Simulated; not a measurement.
# Br6As2, a composed functional: a self-consistent calculation at fixed positions

Program: an electronic-structure code (development build), plane waves with its own PAW datasets. The cell is a known structure type with other elements put in, at an estimated volume. It was generated, and needn't be a real material.

## Input

Lengths are in Å, energies in eV and positions fractional. Keys for the starting density, mixing and convergence are left out.

```yaml
crystal:
  lattice:
    - [7.626147, 0.0, 0.0]
    - [-3.813073, 6.604438, 0.0]
    - [0.0, 0.0, 4.32006]
  atoms:
    - { symbol: Br, position: [0.38506, 0.29878, 0.25] }
    - { symbol: Br, position: [0.08628, 0.38506, 0.75] }
    - { symbol: Br, position: [0.70122, 0.08628, 0.25] }
    - { symbol: Br, position: [0.61494, 0.70122, 0.75] }
    - { symbol: Br, position: [0.91372, 0.61494, 0.25] }
    - { symbol: Br, position: [0.29878, 0.91372, 0.75] }
    - { symbol: As, position: [0.3333, 0.6667, 0.25] }
    - { symbol: As, position: [0.6666, 0.3333, 0.75] }
kpoints:
  mp_grid: { grid: [2, 2, 3], shift: [0, 0, 0] }
magnetization:
  spin_polarized: false
scf:
  occupations: { method: fermi_dirac, width: 0.1092 }
hamiltonian:
  pseudopotentials: { kind: paw }
  xc:
    exchange: pbe
    correlation: pbe
    exx: { coeff: 0.41, omega: 0.302 }
basis:
  ecutwfc: 420
```

## Result

The hybrid ran on the mesh above. Its free energy and density were then corrected to a 3×3×4 mesh, by adding the change that a PBE run showed between the two meshes.

- Free energy: -26432.0719 eV per cell, -3304.0090 eV per atom (its zero depends on the PAW datasets)
- Valence electrons: 72
- k-points at the start of the run: 8
- Spin: not polarised

Electrons near each atom are the smooth valence density's integral over a sphere (radii in Å: Br 1.40, As 1.40). The spheres may overlap, only waves up to 11 Å⁻¹ are summed, and the values aren't ionic charges.

| Atom | Electrons |
|---|---|
| Br 1 | 5.99 |
| Br 2 | 5.99 |
| Br 3 | 5.99 |
| Br 4 | 5.99 |
| Br 5 | 5.99 |
| Br 6 | 5.99 |
| As 7 | 13.16 |
| As 8 | 13.16 |

Long-wave Fourier components of the smooth valence density, as the integral over the cell of the density times exp(-iG·r), in electrons:

| h k l | d, Å | Re | Im |
|---|---|---|---|
| 0 1 0 | 6.604 | -15.5 | 0.00 |
| 1 0 0 | 6.604 | -15.5 | 0.00 |
| 1 -1 0 | 6.604 | -15.5 | 0.00 |
| 1 1 0 | 3.813 | 13.0 | 0.01 |
| 1 -2 0 | 3.813 | 13.0 | 0.01 |
| 2 -1 0 | 3.813 | 13.0 | 0.01 |
| 0 1 1 | 3.615 | 12.6 | 0.00 |
| 0 1 -1 | 3.615 | -12.6 | 0.00 |
| 1 0 1 | 3.615 | -12.6 | -0.01 |
| 1 0 -1 | 3.615 | 12.6 | 0.01 |
| 1 -1 1 | 3.615 | 12.6 | 0.01 |
| 1 -1 -1 | 3.615 | -12.6 | -0.01 |
| 0 2 0 | 3.302 | -11.7 | 0.00 |
| 2 0 0 | 3.302 | -11.7 | -0.01 |

This state isn't known to be the ground state.
